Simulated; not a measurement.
# Te2LaRb, HSE06: a self-consistent calculation at fixed positions

Program: an electronic-structure code (development build), plane waves with its own PAW datasets. The cell is a known structure type with other elements put in, then strained and with its atoms displaced. It was generated, and needn't be a real material.

## Input

Lengths are in Å, energies in eV and positions fractional. Keys for the starting density, mixing and convergence are left out.

```yaml
crystal:
  lattice:
    - [4.621956, 0.005479, -0.003517]
    - [-2.306234, 3.995138, 0.007112]
    - [-0.009436, -2.654223, 8.226717]
  atoms:
    - { symbol: Te, position: [0.289076, 0.49353, 0.701189] }
    - { symbol: Te, position: [0.744736, 0.575888, 0.298904] }
    - { symbol: La, position: [0.39174, 0.935926, 0.469054] }
    - { symbol: Rb, position: [0.035719, 0.00081, 0.001421] }
kpoints:
  mp_grid: { grid: [3, 3, 1], shift: [0, 0, 0] }
magnetization:
  spin_polarized: false
scf:
  occupations: { method: gaussian, width: 0.0417 }
hamiltonian:
  pseudopotentials: { kind: paw }
  xc: hse06
basis:
  ecutwfc: 420
```

## Result

The hybrid ran on the mesh above. Its free energy and density were then corrected to a 5×5×3 mesh, by adding the change that a PBE run showed between the two meshes.

- Free energy: -23498.7521 eV per cell, -5874.6880 eV per atom (its zero depends on the PAW datasets)
- Valence electrons: 52
- k-points at the start of the run: 5
- Spin: not polarised

Electrons near each atom are the smooth valence density's integral over a sphere (radii in Å: Te 1.40, La 1.40, Rb 1.40). The spheres may overlap, only waves up to 11 Å⁻¹ are summed, and the values aren't ionic charges.

| Atom | Electrons |
|---|---|
| Te 1 | 14.24 |
| Te 2 | 14.39 |
| La 3 | 8.23 |
| Rb 4 | 7.48 |

Long-wave Fourier components of the smooth valence density, as its integral over the cell times exp(-iG·r), in electrons:

| h k l | d, Å | Re | Im |
|---|---|---|---|
| 0 0 1 | 8.230 | -10.3 | -1.78 |
| 0 0 2 | 4.115 | -8.19 | 2.20 |
| 1 0 0 | 3.954 | -2.26 | -4.54 |
| 1 -1 0 | 3.948 | 8.85 | -1.80 |
| 0 1 -1 | 3.945 | 0.98 | -1.45 |
| 1 0 -1 | 3.810 | -10.2 | 3.66 |
| 0 1 0 | 3.806 | -11.0 | 6.91 |
| 1 -1 1 | 3.800 | -12.3 | -1.22 |
| 1 0 1 | 3.360 | 28.0 | 0.31 |
| 1 -1 -1 | 3.359 | 25.0 | 1.19 |
| 0 1 -2 | 3.352 | 28.5 | -4.08 |
| 0 1 1 | 3.111 | 11.1 | -4.71 |
| 1 0 -2 | 3.111 | 13.5 | -3.59 |
| 1 -1 2 | 3.103 | 5.10 | -3.16 |

This state isn't known to be the ground state.
